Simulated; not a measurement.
# Ag2Nd2, PBE +U: a self-consistent calculation at fixed positions

Program: an electronic-structure code (development build), plane waves with its own PAW datasets. The cell matches entry 1509479 of the Crystallography Open Database, at 1.021 times its volume per atom.

## Input

Lengths are in Å, energies in eV and positions fractional. Keys for the starting density, mixing and convergence are left out.

```yaml
crystal:
  lattice:
    - [3.75634481, 3.75634481, 0.0]
    - [3.75634481, -3.75634481, 0.0]
    - [0.0, 0.0, 3.75634481]
  atoms:
    - { symbol: Ag, position: [0.0, 0.0, 0.0] }
    - { symbol: Ag, position: [0.5, 0.5, 0.0] }
    - { symbol: Nd, position: [0.0, 0.5, 0.5] }
    - { symbol: Nd, position: [0.5, 0.0, 0.5] }
kpoints:
  mp_grid: { grid: [4, 4, 5], shift: [0.5, 0.5, 0.5] }
magnetization:
  spin_polarized: true
scf:
  occupations: { method: gaussian, width: 0.0275 }
hamiltonian:
  pseudopotentials: { kind: paw }
  xc: pbe
  hubbard:
    projectors: all-electron-ortho-atomic
    sites: [{ species: Nd, l: f, u_eff: 4.7 }]
basis:
  ecutwfc: 420
```

## Result

- Free energy: -29842.7410 eV per cell, -7460.6853 eV per atom (its zero depends on the PAW datasets)
- Energy extrapolated to zero smearing: -29842.7401 eV per cell
- Valence electrons: 66
- k-points at the start of the run: 40 (the crystal's symmetry wasn't imposed)
- Spin: collinear
- Total spin moment of the cell: about 7.1 μB

Electrons near each atom are the smooth valence density's integral over a sphere (radii in Å: Ag 1.40, Nd 1.40). The spheres may overlap, only waves up to 11 Å⁻¹ are summed, and the values aren't ionic charges. The spin moments are the program's own, from other spheres that don't overlap.

| Atom | Electrons | Spin moment, μB |
|---|---|---|
| Ag 1 | 18.08 | 0.05 |
| Ag 2 | 18.08 | 0.05 |
| Nd 3 | 11.42 | 3.23 |
| Nd 4 | 11.42 | 3.23 |

Long-wave Fourier components of the smooth valence density, as its integral over the cell times exp(-iG·r), in electrons:

| h k l | d, Å | Re | Im |
|---|---|---|---|
| 0 0 1 | 3.756 | 12.6 | 0.00 |
| 1 1 0 | 3.756 | 12.6 | 0.00 |
| 1 -1 0 | 3.756 | 12.6 | 0.00 |
| 0 2 0 | 2.656 | 33.7 | 0.00 |
| 1 1 1 | 2.656 | 33.8 | 0.00 |
| 1 1 -1 | 2.656 | 33.8 | 0.00 |
| 1 -1 1 | 2.656 | 33.8 | 0.00 |
| 1 -1 -1 | 2.656 | 33.8 | 0.00 |
| 2 0 0 | 2.656 | 33.7 | 0.00 |
| 0 2 1 | 2.169 | 10.7 | 0.00 |
| 0 2 -1 | 2.169 | 10.7 | 0.00 |
| 2 0 1 | 2.169 | 10.7 | 0.00 |
| 2 0 -1 | 2.169 | 10.7 | 0.00 |
| 0 0 2 | 1.878 | 20.5 | 0.00 |

This state isn't known to be the ground state. An open f shell has many self-consistent states, and a run often ends in a higher one.
